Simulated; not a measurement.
# IrCs2Be6, PBE: a self-consistent calculation at fixed positions

Program: an electronic-structure code (development build), plane waves with its own PAW datasets. The cell is a known structure type with other elements put in, then strained and with its atoms displaced. It was generated, and needn't be a real material.

## Input

Lengths are in Å, energies in eV and positions fractional. Keys for the starting density, mixing and convergence are left out.

```yaml
crystal:
  lattice:
    - [6.152011, 0.012483, 0.020533]
    - [-3.065195, 5.304807, -0.005063]
    - [0.016475, 0.004821, 4.916769]
  atoms:
    - { symbol: Ir, position: [0.002552, 0.996141, 0.477809] }
    - { symbol: Cs, position: [0.675781, 0.357939, 0.207797] }
    - { symbol: Cs, position: [0.342626, 0.685005, 0.831336] }
    - { symbol: Be, position: [0.148596, 0.297881, 0.274117] }
    - { symbol: Be, position: [0.68789, 0.850844, 0.290287] }
    - { symbol: Be, position: [0.167889, 0.844555, 0.297347] }
    - { symbol: Be, position: [0.294183, 0.142306, 0.713133] }
    - { symbol: Be, position: [0.855266, 0.708392, 0.700055] }
    - { symbol: Be, position: [0.859296, 0.149455, 0.720991] }
kpoints:
  mp_grid: { grid: [4, 4, 4], shift: [0.0, 0.0, 0.0] }
magnetization:
  spin_polarized: false
scf:
  occupations: { method: fermi_dirac }
  lower_state_search: "off"
hamiltonian:
  pseudopotentials: { kind: paw }
  xc: pbe
basis:
  ecutwfc: 420
```

## Result

- Free energy: -23819.9646 eV per cell, -2646.6627 eV per atom (its zero depends on the PAW datasets)
- Energy extrapolated to zero smearing: -23819.8845 eV per cell
- Valence electrons: 47
- k-points at the start of the run: 36
- Spin: not polarised

Electrons near each atom are the smooth valence density's integral over a sphere (radii in Å: Ir 1.40, Cs 1.40, Be 1.31). The spheres may overlap, only waves up to 11 Å⁻¹ are summed, and the values aren't ionic charges.

| Atom | Electrons |
|---|---|
| Ir 1 | 17.17 |
| Cs 2 | 6.79 |
| Cs 3 | 6.79 |
| Be 4 | 2.46 |
| Be 5 | 2.35 |
| Be 6 | 2.44 |
| Be 7 | 2.25 |
| Be 8 | 2.53 |
| Be 9 | 2.15 |

Long-wave Fourier components of the smooth valence density, as its integral over the cell times exp(-iG·r), in electrons:

| h k l | d, Å | Re | Im |
|---|---|---|---|
| 1 0 0 | 5.333 | 10.5 | -0.07 |
| 1 -1 0 | 5.314 | 10.6 | -0.88 |
| 0 1 0 | 5.311 | 10.5 | 1.25 |
| 0 0 1 | 4.917 | -11.4 | -2.50 |
| 1 0 1 | 3.627 | -8.15 | -2.13 |
| 1 -1 1 | 3.618 | -19.0 | -0.46 |
| 0 1 1 | 3.611 | -18.7 | -0.06 |
| 0 1 -1 | 3.604 | -8.18 | 0.92 |
| 1 0 -1 | 3.603 | -18.9 | 1.10 |
| 1 -1 -1 | 3.600 | -7.94 | 3.06 |
| 2 -1 0 | 3.076 | 15.7 | -0.38 |
| 1 1 0 | 3.074 | 15.6 | -1.21 |
| 1 -2 0 | 3.063 | 15.4 | 0.72 |
| 2 0 0 | 2.666 | 5.59 | -0.04 |

This state isn't known to be the ground state.
